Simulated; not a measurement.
# Cu2N2, PBE +U: a self-consistent calculation at fixed positions

Program: an electronic-structure code (development build), plane waves with its own PAW datasets. The cell is a known structure type with other elements put in, at an estimated volume. It was generated, and needn't be a real material.

## Input

Lengths are in Å, energies in eV and positions fractional. Keys for the starting density, mixing and convergence are left out.

```yaml
crystal:
  lattice:
    - [4.03613528, 2.01806764, 2.01806764]
    - [2.01806764, 4.03613528, 2.01806764]
    - [2.01806764, 2.01806764, 4.03613528]
  atoms:
    - { symbol: Cu, position: [0.0, 0.0, 0.0], spin: 1.0 }
    - { symbol: Cu, position: [0.5, 0.5, 0.5], spin: 1.0 }
    - { symbol: "N", position: [0.25, 0.25, 0.25] }
    - { symbol: "N", position: [0.75, 0.75, 0.75] }
kpoints:
  mp_grid: { grid: [7, 7, 7], shift: [0.0, 0.0, 0.0] }
magnetization:
  spin_polarized: true
scf:
  occupations: { method: gaussian, width: 0.0497 }
hamiltonian:
  pseudopotentials: { kind: paw }
  xc: pbe
  hubbard:
    sites: [{ species: Cu, l: d, u_eff: 5.5 }]
    projectors: all-electron-ortho-atomic
basis:
  ecutwfc: 420
```

## Result

- Free energy: -14010.9641 eV per cell, -3502.7410 eV per atom (its zero depends on the PAW datasets)
- Energy extrapolated to zero smearing: -14010.9628 eV per cell
- Valence electrons: 48
- k-points at the start of the run: 44
- Spin: collinear, with every site's spin moment under 0.01 μB

Electrons near each atom are the smooth valence density's integral over a sphere (radii in Å: Cu 1.40, N 1.02). The spheres may overlap, only waves up to 11 Å⁻¹ are summed, and the values aren't ionic charges.

| Atom | Electrons |
|---|---|
| Cu 1 | 19.39 |
| Cu 2 | 19.39 |
| N 3 | 4.82 |
| N 4 | 4.82 |

Long-wave Fourier components of the smooth valence density, as its integral over the cell times exp(-iG·r), in electrons:

| h k l | d, Å | Re | Im |
|---|---|---|---|
| 0 1 1 | 2.330 | 20.2 | 0.00 |
| 1 1 0 | 2.330 | 20.2 | 0.00 |
| 2 2 2 | 2.330 | 20.2 | 0.00 |
| 1 0 1 | 2.330 | 20.2 | 0.00 |
| 1 1 2 | 2.018 | 27.0 | 0.00 |
| 1 2 1 | 2.018 | 27.0 | 0.00 |
| 2 1 1 | 2.018 | 27.0 | 0.00 |
| 0 1 -1 | 1.427 | 17.9 | 0.00 |
| 1 0 -1 | 1.427 | 17.9 | 0.00 |
| 1 -1 0 | 1.427 | 17.9 | 0.00 |
| 2 3 3 | 1.427 | 17.9 | 0.00 |
| 3 2 3 | 1.427 | 17.9 | 0.00 |
| 3 3 2 | 1.427 | 17.9 | 0.00 |
| 0 0 2 | 1.217 | 11.8 | 0.00 |

This state isn't known to be the ground state.
